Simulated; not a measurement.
# Zr4Cu2S8, a composed functional: a self-consistent calculation at fixed positions

Program: an electronic-structure code (development build), plane waves with its own PAW datasets. The cell is disordered. It was generated, and needn't be a real material.

## Input

Lengths are in Å, energies in eV and positions fractional. Keys for the starting density, mixing and convergence are left out.

```yaml
crystal:
  lattice:
    - [6.461145, 0.418413, -0.783291]
    - [-1.411231, 5.64916, 0.344007]
    - [-1.327119, -1.007535, 8.745756]
  atoms:
    - { symbol: Zr, position: [0.054271, 0.397796, 0.759714] }
    - { symbol: Zr, position: [0.60375, 0.520416, 0.862922] }
    - { symbol: Zr, position: [0.575836, 0.006857, 0.665153] }
    - { symbol: Zr, position: [0.134104, 0.676633, 0.448746] }
    - { symbol: Cu, position: [0.658621, 0.733488, 0.379155] }
    - { symbol: Cu, position: [0.24412, 0.275987, 0.242673] }
    - { symbol: S, position: [0.898105, 0.927488, 0.202403] }
    - { symbol: S, position: [0.958419, 0.53726, 0.128502] }
    - { symbol: S, position: [0.28649, 0.847965, 0.172826] }
    - { symbol: S, position: [0.355764, 0.862976, 0.909823] }
    - { symbol: S, position: [0.806338, 0.191145, 0.421626] }
    - { symbol: S, position: [0.481304, 0.420166, 0.52859] }
    - { symbol: S, position: [0.84892, 0.157304, 0.980696] }
    - { symbol: S, position: [0.978987, 0.886755, 0.826364] }
kpoints:
  mp_grid: { grid: [3, 3, 2], shift: [0.5, 0.0, 0.0] }
magnetization:
  spin_polarized: false
scf:
  occupations: { method: fermi_dirac }
  lower_state_search: "off"
hamiltonian:
  pseudopotentials: { kind: paw }
  xc: { exchange: pbe, correlation: lyp }
basis:
  ecutwfc: 420
```

## Result

- Free energy: -37203.7070 eV per cell, -2657.4076 eV per atom (its zero depends on the PAW datasets)
- Energy extrapolated to zero smearing: -37203.4863 eV per cell
- Valence electrons: 134
- k-points at the start of the run: 10
- Spin: not polarised

Electrons near each atom are the smooth valence density's integral over a sphere (radii in Å: Zr 1.40, Cu 1.40, S 1.32). The spheres may overlap, only waves up to 11 Å⁻¹ are summed, and the values aren't ionic charges.

| Atom | Electrons |
|---|---|
| Zr 1 | 9.76 |
| Zr 2 | 9.80 |
| Zr 3 | 9.83 |
| Zr 4 | 9.78 |
| Cu 5 | 18.18 |
| Cu 6 | 18.12 |
| S 7 | 5.24 |
| S 8 | 5.29 |
| S 9 | 5.15 |
| S 10 | 5.20 |
| S 11 | 5.10 |
| S 12 | 5.23 |
| S 13 | 5.32 |
| S 14 | 5.27 |

Long-wave Fourier components of the smooth valence density, as its integral over the cell times exp(-iG·r), in electrons:

| h k l | d, Å | Re | Im |
|---|---|---|---|
| 0 0 1 | 8.544 | -10.3 | -13.2 |
| 1 0 0 | 6.152 | -0.67 | 1.36 |
| 1 0 -1 | 5.828 | 22.2 | -1.40 |
| 0 1 0 | 5.719 | -6.99 | 6.83 |
| 0 1 -1 | 4.914 | 0.14 | -10.1 |
| 1 -1 0 | 4.671 | 13.0 | 15.0 |
| 0 1 1 | 4.606 | 4.56 | -11.0 |
| 1 0 1 | 4.437 | -1.53 | -10.1 |
| 1 -1 -1 | 4.397 | -3.90 | 17.2 |
| 0 0 2 | 4.272 | -18.9 | 22.0 |
| 1 0 -2 | 4.087 | 9.44 | 21.2 |
| 1 -1 1 | 3.853 | 0.42 | -30.9 |
| 1 1 0 | 3.830 | -20.0 | -3.33 |
| 1 1 -1 | 3.826 | 10.2 | -24.5 |

This state isn't known to be the ground state.
